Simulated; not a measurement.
# Pr4S6, a composed functional: a self-consistent calculation at fixed positions

Program: an electronic-structure code (development build), plane waves with its own PAW datasets. The cell is a known structure type with other elements put in, at an estimated volume. It was generated, and needn't be a real material.

## Input

Lengths are in Å, energies in eV and positions fractional. Keys for the starting density, mixing and convergence are left out.

```yaml
crystal:
  lattice:
    - [7.086494, 0.0, 0.0]
    - [-3.543247, 2.045691, 6.364725]
    - [-3.543247, -6.137084, 0.0]
  atoms:
    - { symbol: Pr, position: [0.70014, 0.05021, 0.35007] }
    - { symbol: Pr, position: [0.29986, 0.44979, 0.14993] }
    - { symbol: Pr, position: [0.29986, 0.94979, 0.64993] }
    - { symbol: Pr, position: [0.70014, 0.55021, 0.85007] }
    - { symbol: S, position: [0.8026, 0.75, 0.25] }
    - { symbol: S, position: [0.1974, 0.75, 0.9474] }
    - { symbol: S, position: [0.5, 0.75, 0.5526] }
    - { symbol: S, position: [0.1974, 0.25, 0.75] }
    - { symbol: S, position: [0.8026, 0.25, 0.0526] }
    - { symbol: S, position: [0.5, 0.25, 0.4474] }
kpoints:
  mp_grid: { grid: [4, 3, 3], shift: [0.5, 0.5, 0.0] }
magnetization:
  spin_polarized: false
scf:
  occupations: { method: fermi_dirac, width: 0.0875 }
  lower_state_search: "off"
hamiltonian:
  pseudopotentials: { kind: paw }
  xc: { exchange: { rpw86: 0.12, rpbe: 0.88 }, correlation: pbe }
basis:
  ecutwfc: 420
```

## Result

- Free energy: -33260.1451 eV per cell, -3326.0145 eV per atom (its zero depends on the PAW datasets)
- Energy extrapolated to zero smearing: -33259.3258 eV per cell
- Valence electrons: 88
- k-points at the start of the run: 18
- Spin: not polarised

Electrons near each atom are the smooth valence density's integral over a sphere (radii in Å: Pr 1.40, S 1.32). The spheres may overlap, only waves up to 11 Å⁻¹ are summed, and the values aren't ionic charges.

| Atom | Electrons |
|---|---|
| Pr 1 | 10.39 |
| Pr 2 | 10.39 |
| Pr 3 | 10.39 |
| Pr 4 | 10.39 |
| S 5 | 5.41 |
| S 6 | 5.41 |
| S 7 | 5.41 |
| S 8 | 5.41 |
| S 9 | 5.41 |
| S 10 | 5.41 |

Long-wave Fourier components of the smooth valence density, as the integral over the cell of the density times exp(-iG·r), in electrons:

| h k l | d, Å | Re | Im |
|---|---|---|---|
| 1 0 0 | 5.162 | -14.8 | 0.00 |
| 0 1 -1 | 5.162 | -14.8 | 0.00 |
| 1 -1 -1 | 5.162 | -14.8 | 0.00 |
| 0 1 1 | 3.768 | -21.0 | 0.00 |
| 1 1 -1 | 3.768 | -21.0 | 0.00 |
| 1 -2 0 | 3.768 | -21.0 | 0.00 |
| 2 -1 -1 | 3.543 | 17.5 | 0.00 |
| 1 -1 1 | 3.543 | 17.5 | 0.00 |
| 1 0 -2 | 3.543 | 17.5 | 0.00 |
| 0 2 0 | 3.182 | 1.93 | 0.00 |
| 2 0 -1 | 3.096 | -14.3 | 0.00 |
| 2 -2 -1 | 3.096 | 14.3 | 0.00 |
| 1 0 1 | 3.096 | 14.3 | 0.00 |
| 1 1 -2 | 3.096 | 14.3 | 0.00 |

This state isn't known to be the ground state. Spin polarisation was switched off, and a magnetic state may lie much lower.
